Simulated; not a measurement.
# Tl4O6, a composed functional: a self-consistent calculation at fixed positions

Program: an electronic-structure code (development build), plane waves with its own PAW datasets. The cell is a known structure type with other elements put in, at an estimated volume. It was generated, and needn't be a real material.

## Input

Lengths are in Å, energies in eV and positions fractional. Keys for the starting density, mixing and convergence are left out.

```yaml
crystal:
  lattice:
    - [5.309492, 0.0, 0.0]
    - [0.0, 5.309492, 0.0]
    - [0.0, 0.0, 5.309492]
  atoms:
    - { symbol: Tl, position: [0.75, 0.75, 0.75] }
    - { symbol: Tl, position: [0.75, 0.25, 0.25] }
    - { symbol: Tl, position: [0.25, 0.25, 0.75] }
    - { symbol: Tl, position: [0.25, 0.75, 0.25] }
    - { symbol: O, position: [0.0, 0.5, 0.5] }
    - { symbol: O, position: [0.0, 0.5, 0.0] }
    - { symbol: O, position: [0.5, 0.0, 0.5] }
    - { symbol: O, position: [0.0, 0.0, 0.5] }
    - { symbol: O, position: [0.5, 0.0, 0.0] }
    - { symbol: O, position: [0.5, 0.5, 0.0] }
kpoints:
  mp_grid: { grid: [2, 2, 2], shift: [0, 0, 0] }
magnetization:
  spin_polarized: false
scf:
  occupations: { method: fermi_dirac, width: 0.0813 }
hamiltonian:
  pseudopotentials: { kind: paw }
  xc:
    exchange: hjs_pbesol
    correlation: pbesol
    exx: { coeff: 0.279, omega: 0.231 }
basis:
  ecutwfc: 420
```

## Result

The hybrid ran on the mesh above. Its free energy and density were then corrected to a 4×4×4 mesh, by adding the change that a PBEsol run showed between the two meshes.

- Free energy: -48732.7238 eV per cell, -4873.2724 eV per atom (its zero depends on the PAW datasets)
- Valence electrons: 88
- k-points at the start of the run: 4
- Spin: not polarised

Electrons near each atom are the smooth valence density's integral over a sphere (radii in Å: Tl 1.40, O 0.95). The spheres may overlap, only waves up to 11 Å⁻¹ are summed, and the values aren't ionic charges.

| Atom | Electrons |
|---|---|
| Tl 1 | 11.21 |
| Tl 2 | 11.21 |
| Tl 3 | 11.21 |
| Tl 4 | 11.21 |
| O 5 | 5.58 |
| O 6 | 5.58 |
| O 7 | 5.58 |
| O 8 | 5.58 |
| O 9 | 5.58 |
| O 10 | 5.58 |

Long-wave Fourier components of the smooth valence density, as its integral over the cell times exp(-iG·r), in electrons:

| h k l | d, Å | Re | Im |
|---|---|---|---|
| 0 1 1 | 3.754 | -10.3 | 0.00 |
| 0 1 -1 | 3.754 | -10.3 | 0.00 |
| 1 0 1 | 3.754 | -10.3 | 0.00 |
| 1 0 -1 | 3.754 | -10.3 | 0.00 |
| 1 1 0 | 3.754 | -10.3 | 0.00 |
| 1 -1 0 | 3.754 | -10.3 | 0.00 |
| 1 1 1 | 3.065 | 0.00 | -28.2 |
| 1 1 -1 | 3.065 | 0.00 | 28.2 |
| 1 -1 1 | 3.065 | 0.00 | 28.2 |
| 1 -1 -1 | 3.065 | 0.00 | -28.2 |
| 0 0 2 | 2.655 | 0.47 | 0.00 |
| 0 2 0 | 2.655 | 0.47 | 0.00 |
| 2 0 0 | 2.655 | 0.47 | 0.00 |
| 1 2 1 | 2.168 | -6.65 | 0.00 |

This state isn't known to be the ground state.
